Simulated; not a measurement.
# F6Mo2, PBE: a self-consistent calculation at fixed positions

Program: an electronic-structure code (development build), plane waves with its own PAW datasets. The cell is strained, with displaced atoms. It was generated, and needn't be a real material.

## Input

Lengths are in Å, energies in eV and positions fractional. Keys for the starting density, mixing and convergence are left out.

```yaml
crystal:
  lattice:
    - [2.52146, -4.596269, 0.00056]
    - [2.513715, -1.686249, -4.375007]
    - [5.997941, 0.014982, 0.020401]
  atoms:
    - { symbol: F, position: [0.37224, 0.779182, 0.755047] }
    - { symbol: F, position: [0.118051, 0.367718, 0.7424] }
    - { symbol: F, position: [0.756515, 0.114103, 0.738836] }
    - { symbol: F, position: [0.599986, 0.287265, 0.233528] }
    - { symbol: F, position: [0.899302, 0.609199, 0.239445] }
    - { symbol: F, position: [0.253254, 0.882463, 0.261464] }
    - { symbol: Mo, position: [0.995106, 0.97194, 0.003183] }
    - { symbol: Mo, position: [0.49941, 0.517748, 0.502911] }
kpoints:
  mp_grid: { grid: [4, 4, 4], shift: [0.0, 0.0, 0.5] }
magnetization:
  spin_polarized: false
scf:
  occupations: { method: fermi_dirac }
  lower_state_search: "off"
hamiltonian:
  pseudopotentials: { kind: paw }
  xc: pbe
basis:
  ecutwfc: 420
```

## Result

- Free energy: -14760.6602 eV per cell, -1845.0825 eV per atom (its zero depends on the PAW datasets)
- Energy extrapolated to zero smearing: -14760.4655 eV per cell
- Valence electrons: 70
- k-points at the start of the run: 32
- Spin: not polarised

Electrons near each atom are the smooth valence density's integral over a sphere (radii in Å: F 0.96, Mo 1.40). The spheres may overlap, only waves up to 11 Å⁻¹ are summed, and the values aren't ionic charges.

| Atom | Electrons |
|---|---|
| F 1 | 6.72 |
| F 2 | 6.69 |
| F 3 | 6.69 |
| F 4 | 6.66 |
| F 5 | 6.75 |
| F 6 | 6.68 |
| Mo 7 | 12.66 |
| Mo 8 | 12.47 |

Long-wave Fourier components of the smooth valence density, as the integral over the cell of the density times exp(-iG·r), in electrons:

| h k l | d, Å | Re | Im |
|---|---|---|---|
| 0 0 1 | 5.024 | 0.06 | 0.02 |
| 1 1 1 | 4.434 | 0.58 | 2.48 |
| 0 1 0 | 4.381 | -0.10 | 2.30 |
| 1 0 0 | 4.291 | 0.32 | -1.10 |
| 1 0 1 | 3.938 | 21.7 | 1.36 |
| 0 1 1 | 3.938 | 22.3 | 3.47 |
| 1 1 0 | 3.837 | 22.4 | -0.45 |
| 1 1 2 | 2.974 | 13.4 | 2.02 |
| 0 1 -1 | 2.899 | 9.83 | -2.01 |
| 1 0 -1 | 2.847 | 11.0 | 0.54 |
| 1 2 1 | 2.659 | -2.56 | 1.65 |
| 1 -1 0 | 2.627 | -0.81 | -1.67 |
| 2 1 1 | 2.618 | -0.95 | 0.81 |
| 1 0 2 | 2.549 | 1.94 | 0.96 |

This state isn't known to be the ground state.
